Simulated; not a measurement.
# Cr2Be2As2, a composed functional: a self-consistent calculation at fixed positions

Program: an electronic-structure code (development build), plane waves with its own PAW datasets. The cell is a known structure type with other elements put in, at an estimated volume. It was generated, and needn't be a real material.

## Input

Lengths are in Å, energies in eV and positions fractional. Keys for the starting density, mixing and convergence are left out.

```yaml
crystal:
  lattice:
    - [3.53036617, 0.0, 0.0]
    - [-1.76518259, 3.05738909, 0.0]
    - [0.0, 0.0, 8.26955836]
  atoms:
    - { symbol: Cr, position: [0.0, 0.0, 0.0] }
    - { symbol: Cr, position: [0.0, 0.0, 0.5] }
    - { symbol: Be, position: [0.3333, 0.6667, 0.75] }
    - { symbol: Be, position: [0.6666, 0.3333, 0.25] }
    - { symbol: As, position: [0.3333, 0.6667, 0.25] }
    - { symbol: As, position: [0.6666, 0.3333, 0.75] }
kpoints:
  mp_grid: { grid: [6, 6, 2], shift: [0.0, 0.0, 0.5] }
magnetization:
  spin_polarized: false
scf:
  occupations: { method: gaussian, width: 0.1922 }
  lower_state_search: "off"
hamiltonian:
  pseudopotentials: { kind: paw }
  xc: { exchange: { rpw86: 0.67, b88: 0.33 }, correlation: pbe }
basis:
  ecutwfc: 420
```

## Result

- Free energy: -16736.7600 eV per cell, -2789.4600 eV per atom (its zero depends on the PAW datasets)
- Energy extrapolated to zero smearing: -16736.6412 eV per cell
- Valence electrons: 62
- k-points at the start of the run: 13
- Spin: not polarised

Electrons near each atom are the smooth valence density's integral over a sphere (radii in Å: Cr 1.40, Be 1.31, As 1.40). The spheres may overlap, only waves up to 11 Å⁻¹ are summed, and the values aren't ionic charges.

| Atom | Electrons |
|---|---|
| Cr 1 | 12.87 |
| Cr 2 | 12.87 |
| Be 3 | 2.71 |
| Be 4 | 2.71 |
| As 5 | 14.50 |
| As 6 | 14.50 |

Long-wave Fourier components of the smooth valence density, as its integral over the cell times exp(-iG·r), in electrons:

| h k l | d, Å | Re | Im |
|---|---|---|---|
| 0 0 2 | 4.135 | -3.84 | 0.00 |
| 0 1 0 | 3.057 | 8.07 | 0.00 |
| 1 0 0 | 3.057 | 8.06 | 0.00 |
| 1 -1 0 | 3.057 | 8.06 | 0.00 |
| 0 1 1 | 2.868 | 16.0 | 0.00 |
| 0 1 -1 | 2.868 | -16.0 | 0.00 |
| 1 0 1 | 2.868 | -16.0 | -0.01 |
| 1 0 -1 | 2.868 | 16.0 | 0.01 |
| 1 -1 1 | 2.868 | 16.0 | 0.01 |
| 1 -1 -1 | 2.868 | -16.0 | -0.01 |
| 0 1 2 | 2.458 | 25.1 | 0.00 |
| 0 1 -2 | 2.458 | 25.1 | 0.00 |
| 1 0 2 | 2.458 | 25.1 | 0.00 |
| 1 0 -2 | 2.458 | 25.1 | 0.00 |

This state isn't known to be the ground state.
